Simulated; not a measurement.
# BaSm2NiO5, PBE: a self-consistent calculation at fixed positions

Program: an electronic-structure code (development build), plane waves with its own PAW datasets. The cell is strained, with displaced atoms. It was generated, and needn't be a real material.

## Input

Lengths are in Å, energies in eV and positions fractional. Keys for the starting density, mixing and convergence are left out.

```yaml
crystal:
  lattice:
    - [-0.073001, 5.964213, -0.038858]
    - [3.808799, -0.047295, 0.021296]
    - [1.835559, 2.996689, -5.945237]
  atoms:
    - { symbol: Ba, position: [0.993226, 0.999116, 0.009414] }
    - { symbol: Sm, position: [0.700802, 0.177068, 0.601828] }
    - { symbol: Sm, position: [0.296147, 0.792022, 0.408777] }
    - { symbol: Ni, position: [0.503216, 0.498365, 0.99823] }
    - { symbol: O, position: [0.123211, 0.350991, 0.289529] }
    - { symbol: O, position: [0.580412, 0.35102, 0.2963] }
    - { symbol: O, position: [0.87626, 0.643409, 0.708678] }
    - { symbol: O, position: [0.410929, 0.649907, 0.700751] }
    - { symbol: O, position: [0.508043, 0.006872, 0.992761] }
kpoints:
  mp_grid: { grid: [4, 5, 3], shift: [0.5, 0.5, 0.0] }
magnetization:
  spin_polarized: false
scf:
  occupations: { method: fermi_dirac }
  lower_state_search: "off"
hamiltonian:
  pseudopotentials: { kind: paw }
  xc: pbe
basis:
  ecutwfc: 420
```

## Result

- Free energy: -31116.7072 eV per cell, -3457.4119 eV per atom (its zero depends on the PAW datasets)
- Energy extrapolated to zero smearing: -31115.9583 eV per cell
- Valence electrons: 90
- k-points at the start of the run: 30
- Spin: not polarised

Electrons near each atom are the smooth valence density's integral over a sphere (radii in Å: Ba 1.40, Sm 1.40, Ni 1.38, O 0.95). The spheres may overlap, only waves up to 11 Å⁻¹ are summed, and the values aren't ionic charges.

| Atom | Electrons |
|---|---|
| Ba 1 | 7.33 |
| Sm 2 | 13.77 |
| Sm 3 | 13.75 |
| Ni 4 | 17.90 |
| O 5 | 5.60 |
| O 6 | 5.60 |
| O 7 | 5.61 |
| O 8 | 5.60 |
| O 9 | 5.71 |

Long-wave Fourier components of the smooth valence density, as its integral over the cell times exp(-iG·r), in electrons:

| h k l | d, Å | Re | Im |
|---|---|---|---|
| 0 0 1 | 5.936 | 1.51 | 0.68 |
| 1 0 1 | 5.356 | -24.0 | 0.47 |
| 1 0 0 | 5.301 | -24.2 | 0.57 |
| 0 1 0 | 3.637 | -9.91 | 0.26 |
| 0 1 1 | 3.615 | -12.3 | -0.40 |
| 1 0 2 | 3.317 | 1.53 | -1.24 |
| 1 0 -1 | 3.278 | 2.55 | 1.89 |
| 1 -1 0 | 3.245 | -3.35 | 1.40 |
| 1 1 1 | 3.174 | -3.30 | -1.08 |
| 2 0 1 | 2.981 | 20.9 | -1.45 |
| 0 0 2 | 2.968 | 12.0 | -0.31 |
| 1 -1 1 | 2.867 | 24.5 | -2.48 |
| 1 -1 -1 | 2.829 | 25.3 | -0.42 |
| 1 1 0 | 2.802 | 24.0 | 1.80 |

This state isn't known to be the ground state.
